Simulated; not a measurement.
# Bi2S2, revPBE: a self-consistent calculation at fixed positions

Program: an electronic-structure code (development build), plane waves with its own PAW datasets. The cell is a known structure type with other elements put in, at an estimated volume. It was generated, and needn't be a real material.

## Input

Lengths are in Å, energies in eV and positions fractional. Keys for the starting density, mixing and convergence are left out.

```yaml
crystal:
  lattice:
    - [3.034572, 2.877563, 0.0]
    - [3.034572, -2.877563, 0.0]
    - [1.044399, 0.0, -16.825193]
  atoms:
    - { symbol: Bi, position: [0.7213, 0.7213, 0.59435] }
    - { symbol: Bi, position: [0.2787, 0.2787, 0.40565] }
    - { symbol: S, position: [0.2379, 0.2379, 0.5655] }
    - { symbol: S, position: [0.7621, 0.7621, 0.4345] }
kpoints:
  mp_grid: { grid: [4, 4, 1], shift: [0.5, 0.5, 0.0] }
magnetization:
  spin_polarized: false
scf:
  occupations: { method: gaussian, width: 0.0695 }
  lower_state_search: "off"
hamiltonian:
  pseudopotentials: { kind: paw }
  xc: revpbe
basis:
  ecutwfc: 420
```

## Result

- Free energy: -26624.2574 eV per cell, -6656.0644 eV per atom (its zero depends on the PAW datasets)
- Energy extrapolated to zero smearing: -26624.2533 eV per cell
- Valence electrons: 42
- k-points at the start of the run: 6
- Spin: not polarised

Electrons near each atom are the smooth valence density's integral over a sphere (radii in Å: Bi 1.40, S 1.32). The spheres may overlap, only waves up to 11 Å⁻¹ are summed, and the values aren't ionic charges.

| Atom | Electrons |
|---|---|
| Bi 1 | 12.65 |
| Bi 2 | 12.65 |
| S 3 | 5.19 |
| S 4 | 5.19 |

Long-wave Fourier components of the smooth valence density, as its integral over the cell times exp(-iG·r), in electrons:

| h k l | d, Å | Re | Im |
|---|---|---|---|
| 0 0 1 | 16.825 | -35.0 | 0.00 |
| 0 0 2 | 8.413 | 17.6 | 0.00 |
| 0 0 3 | 5.608 | 1.82 | 0.00 |
| 0 0 4 | 4.206 | -15.6 | 0.00 |
| 0 1 0 | 4.172 | -3.09 | 0.00 |
| 1 0 0 | 4.172 | -3.09 | 0.00 |
| 0 1 1 | 4.091 | -5.58 | 0.00 |
| 1 0 1 | 4.091 | -5.58 | 0.00 |
| 0 1 -1 | 4.010 | 10.4 | 0.00 |
| 1 0 -1 | 4.010 | 10.4 | 0.00 |
| 0 1 2 | 3.803 | 11.4 | 0.00 |
| 1 0 2 | 3.803 | 11.4 | 0.00 |
| 0 1 -2 | 3.676 | -13.0 | 0.00 |
| 1 0 -2 | 3.676 | -13.0 | 0.00 |

This state isn't known to be the ground state.
